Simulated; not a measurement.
# AgO2Fe, PBE: a self-consistent calculation at fixed positions

Program: an electronic-structure code (development build), plane waves with its own PAW datasets. The cell is strained, with displaced atoms. It was generated, and needn't be a real material.

## Input

Lengths are in Å, energies in eV and positions fractional. Keys for the starting density, mixing and convergence are left out.

```yaml
crystal:
  lattice:
    - [3.042534, -0.023453, -0.093446]
    - [-1.541578, 2.672206, 0.000218]
    - [-1.718572, 0.789057, 6.101453]
  atoms:
    - { symbol: Ag, position: [0.998559, 0.000942, 0.023391] }
    - { symbol: O, position: [0.102991, 0.886439, 0.334305] }
    - { symbol: O, position: [0.853854, 0.092938, 0.665696] }
    - { symbol: Fe, position: [0.517311, 0.538594, 0.497313] }
kpoints:
  mp_grid: { grid: [7, 7, 3], shift: [0.5, 0.5, 0.5] }
magnetization:
  spin_polarized: false
scf:
  occupations: { method: fermi_dirac, width: 0.0165 }
  lower_state_search: "off"
hamiltonian:
  pseudopotentials: { kind: paw }
  xc: pbe
basis:
  ecutwfc: 420
```

## Result

- Free energy: -13203.2054 eV per cell, -3300.8013 eV per atom (its zero depends on the PAW datasets)
- Energy extrapolated to zero smearing: -13203.2013 eV per cell
- Valence electrons: 47
- k-points at the start of the run: 74
- Spin: not polarised

Electrons near each atom are the smooth valence density's integral over a sphere (radii in Å: Ag 1.40, O 0.95, Fe 1.40). The spheres may overlap, only waves up to 11 Å⁻¹ are summed, and the values aren't ionic charges.

| Atom | Electrons |
|---|---|
| Ag 1 | 18.29 |
| O 2 | 5.71 |
| O 3 | 5.60 |
| Fe 4 | 16.13 |

Long-wave Fourier components of the smooth valence density, as its integral over the cell times exp(-iG·r), in electrons:

| h k l | d, Å | Re | Im |
|---|---|---|---|
| 0 0 1 | 6.059 | -3.34 | -2.70 |
| 0 0 2 | 3.029 | 19.2 | -3.32 |
| 0 1 0 | 2.645 | 7.57 | 2.90 |
| 1 -1 -1 | 2.643 | 7.06 | 1.06 |
| 1 0 0 | 2.566 | 6.32 | 1.97 |
| 1 0 -1 | 2.566 | 23.1 | 0.70 |
| 0 1 1 | 2.527 | 21.6 | -3.89 |
| 1 -1 0 | 2.526 | 22.1 | 1.58 |
| 0 1 -1 | 2.332 | 12.7 | -1.50 |
| 1 -1 -2 | 2.331 | 12.5 | 3.56 |
| 1 0 1 | 2.202 | 12.1 | -3.04 |
| 1 0 -2 | 2.201 | -6.45 | 3.27 |
| 0 1 2 | 2.110 | -5.87 | -1.21 |
| 1 -1 1 | 2.109 | -5.67 | -2.92 |

This state isn't known to be the ground state.
